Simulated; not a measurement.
# O6Pr2Cr2, a composed functional: a self-consistent calculation at fixed positions

Program: an electronic-structure code (development build), plane waves with its own PAW datasets. The cell matches entry 4124863 of the Crystallography Open Database, at 1.029 times its volume per atom.

## Input

Lengths are in Å, energies in eV and positions fractional. Keys for the starting density, mixing and convergence are left out.

```yaml
crystal:
  lattice:
    - [3.92700011, 0.0, 0.0]
    - [0.0, 3.92700011, 0.0]
    - [0.0, 0.0, 7.85400023]
  atoms:
    - { symbol: O, position: [0.5, 0.5, 0.0], spin: 0.0 }
    - { symbol: O, position: [0.5, 0.5, 0.5], spin: 0.0 }
    - { symbol: O, position: [0.0, 0.5, 0.25], spin: 0.0 }
    - { symbol: O, position: [0.0, 0.5, 0.75], spin: 0.0 }
    - { symbol: O, position: [0.5, 0.0, 0.25], spin: 0.0 }
    - { symbol: O, position: [0.5, 0.0, 0.75], spin: 0.0 }
    - { symbol: Pr, position: [0.0, 0.0, 0.0], spin: 2.0 }
    - { symbol: Pr, position: [0.0, 0.0, 0.5], spin: -2.0 }
    - { symbol: Cr, position: [0.5, 0.5, 0.25], spin: 3.0 }
    - { symbol: Cr, position: [0.5, 0.5, 0.75], spin: -3.0 }
kpoints:
  mp_grid: { grid: [5, 5, 3], shift: [0.5, 0.5, 0.5] }
magnetization:
  spin_polarized: true
scf:
  occupations: { method: fermi_dirac }
hamiltonian:
  pseudopotentials: { kind: paw }
  xc: { exchange: { slater: 0.16, rpbe: 0.84 }, correlation: pbe }
basis:
  ecutwfc: 420
```

## Result

- Free energy: -23948.5795 eV per cell, -2394.8579 eV per atom (its zero depends on the PAW datasets)
- Energy extrapolated to zero smearing: -23948.3665 eV per cell
- Valence electrons: 90
- k-points at the start of the run: 38 (the crystal's symmetry wasn't imposed)
- Spin: collinear
- Total spin moment of the cell: about 0.0 μB

Electrons near each atom are the smooth valence density's integral over a sphere (radii in Å: O 0.95, Pr 1.40, Cr 1.40). The spheres may overlap, only waves up to 11 Å⁻¹ are summed, and the values aren't ionic charges. The spin moments are the program's own, from other spheres that don't overlap.

| Atom | Electrons | Spin moment, μB |
|---|---|---|
| O 1 | 5.69 | -0.02 |
| O 2 | 5.69 | 0.02 |
| O 3 | 5.69 | 0.02 |
| O 4 | 5.69 | -0.02 |
| O 5 | 5.69 | 0.02 |
| O 6 | 5.69 | -0.02 |
| Pr 7 | 10.28 | 2.09 |
| Pr 8 | 10.28 | -2.09 |
| Cr 9 | 14.30 | 2.15 |
| Cr 10 | 14.30 | -2.15 |

Long-wave Fourier components of the smooth valence density, as the integral over the cell of the density times exp(-iG·r), in electrons:

| h k l | d, Å | Re | Im |
|---|---|---|---|
| 0 0 2 | 3.927 | -16.5 | 0.00 |
| 0 1 0 | 3.927 | -16.5 | 0.00 |
| 1 0 0 | 3.927 | -16.5 | 0.00 |
| 0 1 2 | 2.777 | 19.1 | 0.00 |
| 0 1 -2 | 2.777 | 19.1 | 0.00 |
| 1 0 2 | 2.777 | 19.1 | 0.00 |
| 1 0 -2 | 2.777 | 19.1 | 0.00 |
| 1 1 0 | 2.777 | 19.1 | 0.00 |
| 1 -1 0 | 2.777 | 19.1 | 0.00 |
| 1 1 2 | 2.267 | 13.1 | 0.00 |
| 1 1 -2 | 2.267 | 13.1 | 0.00 |
| 1 -1 2 | 2.267 | 13.2 | 0.00 |
| 1 -1 -2 | 2.267 | 13.2 | 0.00 |
| 0 0 4 | 1.964 | 35.1 | 0.00 |

This state isn't known to be the ground state. An open f shell has many self-consistent states, and a run often ends in a higher one.
